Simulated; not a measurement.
# Te8Sc6, a composed functional: a self-consistent calculation at fixed positions

Program: an electronic-structure code (development build), plane waves with its own PAW datasets. The cell is a known structure type with other elements put in, at an estimated volume. It was generated, and needn't be a real material.

## Input

Lengths are in Å, energies in eV and positions fractional. Keys for the starting density, mixing and convergence are left out.

```yaml
crystal:
  lattice:
    - [-4.579041, 4.579041, 4.579041]
    - [4.579041, -4.579041, 4.579041]
    - [4.579041, 4.579041, -4.579041]
  atoms:
    - { symbol: Te, position: [0.166, 0.166, 0.166] }
    - { symbol: Te, position: [0.834, 0.5, 0.0] }
    - { symbol: Te, position: [0.5, 0.0, 0.334] }
    - { symbol: Te, position: [0.0, 0.834, 0.5] }
    - { symbol: Te, position: [0.334, 0.5, 0.0] }
    - { symbol: Te, position: [0.666, 0.666, 0.666] }
    - { symbol: Te, position: [0.0, 0.334, 0.5] }
    - { symbol: Te, position: [0.5, 0.0, 0.834] }
    - { symbol: Sc, position: [0.25, 0.625, 0.375] }
    - { symbol: Sc, position: [0.375, 0.25, 0.625] }
    - { symbol: Sc, position: [0.75, 0.875, 0.125] }
    - { symbol: Sc, position: [0.125, 0.75, 0.875] }
    - { symbol: Sc, position: [0.625, 0.375, 0.25] }
    - { symbol: Sc, position: [0.875, 0.125, 0.75] }
kpoints:
  mp_grid: { grid: [3, 3, 3], shift: [0.0, 0.0, 0.0] }
magnetization:
  spin_polarized: false
scf:
  occupations: { method: fermi_dirac }
  lower_state_search: "off"
hamiltonian:
  pseudopotentials: { kind: paw }
  xc: { exchange: r2scan, correlation: pbe }
basis:
  ecutwfc: 500
```

## Result

- Free energy: -68814.4881 eV per cell, -4915.3206 eV per atom (its zero depends on the PAW datasets)
- Energy extrapolated to zero smearing: -68814.2721 eV per cell
- Valence electrons: 194
- k-points at the start of the run: 4
- Spin: not polarised

Electrons near each atom are the smooth valence density's integral over a sphere (radii in Å: Te 1.40, Sc 1.40). The spheres may overlap, only waves up to 11 Å⁻¹ are summed, and the values aren't ionic charges.

| Atom | Electrons |
|---|---|
| Te 1 | 14.20 |
| Te 2 | 14.20 |
| Te 3 | 14.20 |
| Te 4 | 14.20 |
| Te 5 | 14.20 |
| Te 6 | 14.20 |
| Te 7 | 14.20 |
| Te 8 | 14.20 |
| Sc 9 | 9.23 |
| Sc 10 | 9.23 |
| Sc 11 | 9.23 |
| Sc 12 | 9.23 |
| Sc 13 | 9.23 |
| Sc 14 | 9.23 |

Long-wave Fourier components of the smooth valence density, as its integral over the cell times exp(-iG·r), in electrons:

| h k l | d, Å | Re | Im |
|---|---|---|---|
| 0 2 -1 | 3.739 | 18.6 | 1.19 |
| 1 1 0 | 3.739 | -18.6 | 1.19 |
| 1 1 -2 | 3.739 | 18.6 | -1.19 |
| 2 0 -1 | 3.739 | -18.6 | -1.19 |
| 0 1 1 | 3.739 | -18.6 | 1.19 |
| 0 1 -2 | 3.739 | -18.6 | 1.19 |
| 1 0 1 | 3.739 | -18.6 | 1.19 |
| 1 0 -2 | 3.739 | 18.6 | -1.19 |
| 1 -2 0 | 3.739 | -18.6 | 1.19 |
| 1 -2 1 | 3.739 | 18.6 | -1.19 |
| 2 -1 0 | 3.739 | 18.6 | 1.19 |
| 2 -1 -1 | 3.739 | 18.6 | 1.19 |
| 0 0 2 | 3.238 | 7.19 | 0.00 |
| 0 2 0 | 3.238 | 7.19 | 0.00 |

This state isn't known to be the ground state.
